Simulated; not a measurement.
# N2H2, r2SCAN: a self-consistent calculation at fixed positions

Program: an electronic-structure code (development build), plane waves with its own PAW datasets. The system is an isolated atom, molecule or cluster in a periodic box.

## Input

Lengths are in Å, energies in eV and positions fractional. Keys for the starting density, mixing and convergence are left out.

```yaml
crystal:
  lattice:
    - [9.027063, 0.0, 0.0]
    - [0.0, 9.425767, 0.0]
    - [0.0, 0.0, 9.953861]
  atoms:
    - { symbol: "N", position: [0.452248835, 0.544626517, 0.518493316], spin: 0.5 }
    - { symbol: "N", position: [0.54918088, 0.457890088, 0.480764489], spin: 0.5 }
    - { symbol: H, position: [0.45081912, 0.577755582, 0.615713351] }
    - { symbol: H, position: [0.538999697, 0.422244418, 0.384286649] }
kpoints:
  mp_grid: { grid: [1, 1, 1], shift: [0.0, 0.0, 0.0] }
magnetization:
  spin_polarized: true
scf:
  occupations: { method: fermi_dirac }
hamiltonian:
  pseudopotentials: { kind: paw }
  xc: r2scan
basis:
  ecutwfc: 500
total_charge: 1
```

## Result

- Free energy: -792.4318 eV per cell, -198.1080 eV per atom (its zero depends on the PAW datasets)
- Energy extrapolated to zero smearing: -792.4318 eV per cell
- Valence electrons: 11
- k-points at the start of the run: 1
- Spin: collinear
- Total spin moment of the cell: about 1.0 μB

Electrons near each atom are the smooth valence density's integral over a sphere (radii in Å: N 1.02, H 0.66). The spheres may overlap, only waves up to 11 Å⁻¹ are summed, and the values aren't ionic charges. The spin moments are the program's own, from other spheres that don't overlap.

| Atom | Electrons | Spin moment, μB |
|---|---|---|
| N 1 | 5.27 | 0.14 |
| N 2 | 5.27 | 0.13 |
| H 3 | 0.89 | 0.03 |
| H 4 | 0.89 | 0.04 |

Long-wave Fourier components of the smooth valence density, as its integral over the cell times exp(-iG·r), in electrons:

| h k l | d, Å | Re | Im |
|---|---|---|---|
| 0 0 1 | 9.954 | -10.2 | -0.02 |
| 0 1 0 | 9.426 | -10.1 | 0.07 |
| 1 0 0 | 9.027 | -10.0 | 0.01 |
| 0 1 1 | 6.844 | 8.76 | -0.04 |
| 0 1 -1 | 6.844 | 10.0 | -0.09 |
| 1 0 1 | 6.687 | 9.84 | 0.02 |
| 1 0 -1 | 6.687 | 8.82 | -0.04 |
| 1 1 0 | 6.519 | 10.1 | -0.07 |
| 1 -1 0 | 6.519 | 8.31 | 0.05 |
| 1 1 1 | 5.454 | -9.24 | 0.06 |
| 1 1 -1 | 5.454 | -9.49 | 0.09 |
| 1 -1 1 | 5.454 | -8.79 | -0.08 |
| 1 -1 -1 | 5.454 | -6.71 | -0.01 |
| 0 0 2 | 4.977 | 8.29 | 0.04 |

This state isn't known to be the ground state.
